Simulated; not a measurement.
# Y2Cl2Mo2O8, r2SCAN: a self-consistent calculation at fixed positions

Program: an electronic-structure code (development build), plane waves with its own PAW datasets. The cell is strained, with displaced atoms. It was generated, and needn't be a real material.

## Input

Lengths are in Å, energies in eV and positions fractional. Keys for the starting density, mixing and convergence are left out.

```yaml
crystal:
  lattice:
    - [5.103734, 3.575046, -0.023628]
    - [5.238588, -3.765728, 0.048757]
    - [2.021205, 0.027853, -6.657853]
  atoms:
    - { symbol: "Y", position: [0.219986, 0.225478, 0.889205] }
    - { symbol: "Y", position: [0.783575, 0.783938, 0.104784] }
    - { symbol: Cl, position: [0.011053, 0.011569, 0.238291] }
    - { symbol: Cl, position: [0.989474, 0.996139, 0.761639] }
    - { symbol: Mo, position: [0.366426, 0.36805, 0.259789] }
    - { symbol: Mo, position: [0.636101, 0.642731, 0.726709] }
    - { symbol: O, position: [0.296542, 0.298069, 0.532335] }
    - { symbol: O, position: [0.702723, 0.701747, 0.46225] }
    - { symbol: O, position: [0.455409, 0.460828, 0.800525] }
    - { symbol: O, position: [0.541162, 0.539648, 0.206149] }
    - { symbol: O, position: [0.50858, 0.884717, 0.848225] }
    - { symbol: O, position: [0.105574, 0.495007, 0.153664] }
    - { symbol: O, position: [0.499549, 0.110905, 0.149102] }
    - { symbol: O, position: [0.885483, 0.513378, 0.84603] }
kpoints:
  mp_grid: { grid: [3, 3, 3], shift: [0.5, 0.5, 0.5] }
magnetization:
  spin_polarized: false
scf:
  occupations: { method: cold, width: 0.0183 }
  lower_state_search: "off"
hamiltonian:
  pseudopotentials: { kind: paw }
  xc: r2scan
basis:
  ecutwfc: 500
```

## Result

- Free energy: -24387.4840 eV per cell, -1741.9631 eV per atom (its zero depends on the PAW datasets)
- Energy extrapolated to zero smearing: -24387.4840 eV per cell
- Valence electrons: 112
- k-points at the start of the run: 14
- Spin: not polarised

Electrons near each atom are the smooth valence density's integral over a sphere (radii in Å: Y 1.40, Cl 1.28, Mo 1.40, O 0.95). The spheres may overlap, only waves up to 11 Å⁻¹ are summed, and the values aren't ionic charges.

| Atom | Electrons |
|---|---|
| Y 1 | 8.70 |
| Y 2 | 8.72 |
| Cl 3 | 6.26 |
| Cl 4 | 6.26 |
| Mo 5 | 14.03 |
| Mo 6 | 14.08 |
| O 7 | 5.69 |
| O 8 | 5.74 |
| O 9 | 5.74 |
| O 10 | 5.80 |
| O 11 | 5.77 |
| O 12 | 5.77 |
| O 13 | 5.74 |
| O 14 | 5.77 |

Long-wave Fourier components of the smooth valence density, as its integral over the cell times exp(-iG·r), in electrons:

| h k l | d, Å | Re | Im |
|---|---|---|---|
| 0 0 1 | 6.662 | 17.7 | -0.04 |
| 0 1 0 | 6.012 | -16.8 | 0.52 |
| 1 0 0 | 5.782 | -16.5 | 0.45 |
| 1 1 0 | 4.949 | -23.0 | 0.61 |
| 0 1 1 | 4.865 | -5.20 | -0.01 |
| 1 0 1 | 4.828 | -4.80 | -0.20 |
| 1 1 1 | 4.670 | 18.7 | 0.39 |
| 0 1 -1 | 4.147 | 10.7 | -0.77 |
| 1 0 -1 | 4.016 | 9.87 | -0.26 |
| 1 -1 0 | 3.668 | 44.4 | 0.92 |
| 1 1 -1 | 3.516 | -28.8 | 2.28 |
| 0 0 2 | 3.331 | -27.0 | -0.68 |
| 1 -1 1 | 3.240 | -7.33 | 0.40 |
| 1 1 2 | 3.228 | -5.21 | 0.36 |

This state isn't known to be the ground state.
